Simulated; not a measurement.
# Co4N2P, a composed functional: a self-consistent calculation at fixed positions

Program: an electronic-structure code (development build), plane waves with its own PAW datasets. The cell is a crystal's, with a point defect. It was generated, and needn't be a real material.

## Input

Lengths are in Å, energies in eV and positions fractional. Keys for the starting density, mixing and convergence are left out.

```yaml
crystal:
  lattice:
    - [3.161416, -6.3e-05, -0.005677]
    - [-0.000102, 5.115137, -0.006421]
    - [-0.008643, -0.006057, 4.823358]
  atoms:
    - { symbol: Co, position: [0.006453, 0.337481, 0.219326] }
    - { symbol: Co, position: [0.492174, 0.188582, 0.771328] }
    - { symbol: Co, position: [0.030066, 0.701908, 0.776319] }
    - { symbol: Co, position: [0.52226, 0.851066, 0.264995] }
    - { symbol: "N", position: [0.99968, 0.001281, 0.976446] }
    - { symbol: "N", position: [0.46781, 0.504313, 0.495538] }
    - { symbol: P, position: [0.513321, 0.553923, 0.908426] }
kpoints:
  mp_grid: { grid: [6, 4, 4], shift: [0.5, 0.5, 0.0] }
magnetization:
  spin_polarized: false
scf:
  occupations: { method: fermi_dirac }
  lower_state_search: "off"
hamiltonian:
  pseudopotentials: { kind: paw }
  xc: { exchange: { slater: 0.61, pbe: 0.39 }, correlation: pbesol }
basis:
  ecutwfc: 420
```

## Result

- Free energy: -21773.5495 eV per cell, -3110.5071 eV per atom (its zero depends on the PAW datasets)
- Energy extrapolated to zero smearing: -21773.4042 eV per cell
- Valence electrons: 83
- k-points at the start of the run: 48
- Spin: not polarised

Electrons near each atom are the smooth valence density's integral over a sphere (radii in Å: Co 1.39, N 1.02, P 1.39). The spheres may overlap, only waves up to 11 Å⁻¹ are summed, and the values aren't ionic charges.

| Atom | Electrons |
|---|---|
| Co 1 | 16.64 |
| Co 2 | 17.06 |
| Co 3 | 18.16 |
| Co 4 | 16.55 |
| N 5 | 4.77 |
| N 6 | 4.69 |
| P 7 | 6.91 |

Long-wave Fourier components of the smooth valence density, as its integral over the cell times exp(-iG·r), in electrons:

| h k l | d, Å | Re | Im |
|---|---|---|---|
| 0 1 0 | 5.115 | -1.07 | 0.95 |
| 0 0 1 | 4.823 | 8.71 | 2.34 |
| 0 1 -1 | 3.514 | 4.49 | -1.64 |
| 0 1 1 | 3.505 | 2.06 | -2.79 |
| 1 0 0 | 3.161 | -1.94 | -2.32 |
| 1 -1 0 | 2.689 | -13.7 | 0.13 |
| 1 1 0 | 2.689 | -14.0 | 4.23 |
| 1 0 -1 | 2.648 | 4.53 | 0.31 |
| 1 0 1 | 2.640 | 12.2 | -0.36 |
| 0 2 0 | 2.558 | -19.9 | 5.71 |
| 0 0 2 | 2.412 | -36.6 | 6.46 |
| 1 1 -1 | 2.353 | 36.1 | -7.08 |
| 1 -1 -1 | 2.351 | -39.5 | -4.89 |
| 1 -1 1 | 2.347 | 37.0 | 0.00 |

This state isn't known to be the ground state.
